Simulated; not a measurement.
# CaGa6, revPBE: a self-consistent calculation at fixed positions

Program: an electronic-structure code (development build), plane waves with its own PAW datasets. The cell is a known structure type with other elements put in, then strained and with its atoms displaced. It was generated, and needn't be a real material.

## Input

Lengths are in Å, energies in eV and positions fractional. Keys for the starting density, mixing and convergence are left out.

```yaml
crystal:
  lattice:
    - [5.155641, -0.000644, 0.005725]
    - [-0.000644, 5.165232, -0.00342]
    - [0.005725, -0.00342, 5.154087]
  atoms:
    - { symbol: Ca, position: [0.009902, 0.988354, 0.992294] }
    - { symbol: Ga, position: [0.484315, 0.503723, 0.181876] }
    - { symbol: Ga, position: [0.506308, 0.49719, 0.797273] }
    - { symbol: Ga, position: [0.223228, 0.507466, 0.504114] }
    - { symbol: Ga, position: [0.786228, 0.508144, 0.503303] }
    - { symbol: Ga, position: [0.506876, 0.194934, 0.499631] }
    - { symbol: Ga, position: [0.499213, 0.807762, 0.49204] }
kpoints:
  mp_grid: { grid: [4, 4, 4], shift: [0.0, 0.5, 0.5] }
magnetization:
  spin_polarized: false
scf:
  occupations: { method: fermi_dirac }
  lower_state_search: "off"
hamiltonian:
  pseudopotentials: { kind: paw }
  xc: revpbe
basis:
  ecutwfc: 420
```

## Result

- Free energy: -24531.6576 eV per cell, -3504.5225 eV per atom (its zero depends on the PAW datasets)
- Energy extrapolated to zero smearing: -24531.6401 eV per cell
- Valence electrons: 88
- k-points at the start of the run: 32
- Spin: not polarised

Electrons near each atom are the smooth valence density's integral over a sphere (radii in Å: Ca 1.40, Ga 1.40). The spheres may overlap, only waves up to 11 Å⁻¹ are summed, and the values aren't ionic charges.

| Atom | Electrons |
|---|---|
| Ca 1 | 8.26 |
| Ga 2 | 13.28 |
| Ga 3 | 13.57 |
| Ga 4 | 13.34 |
| Ga 5 | 13.21 |
| Ga 6 | 13.35 |
| Ga 7 | 13.44 |

Long-wave Fourier components of the smooth valence density, as its integral over the cell times exp(-iG·r), in electrons:

| h k l | d, Å | Re | Im |
|---|---|---|---|
| 0 1 0 | 5.165 | -29.8 | 1.68 |
| 1 0 0 | 5.156 | -33.1 | -0.85 |
| 0 0 1 | 5.154 | -29.6 | 0.83 |
| 0 1 -1 | 3.651 | 11.5 | 0.42 |
| 1 -1 0 | 3.649 | 14.9 | -0.22 |
| 1 0 1 | 3.649 | 14.1 | -0.54 |
| 1 1 0 | 3.648 | 15.9 | 1.11 |
| 0 1 1 | 3.646 | 13.0 | -1.22 |
| 1 0 -1 | 3.641 | 16.5 | -1.38 |
| 1 -1 1 | 2.982 | 24.1 | 0.39 |
| 1 1 1 | 2.979 | 21.8 | 0.63 |
| 1 1 -1 | 2.977 | 21.1 | -0.97 |
| 1 -1 -1 | 2.975 | 20.2 | -1.27 |
| 0 2 0 | 2.583 | 25.4 | -0.79 |

This state isn't known to be the ground state.
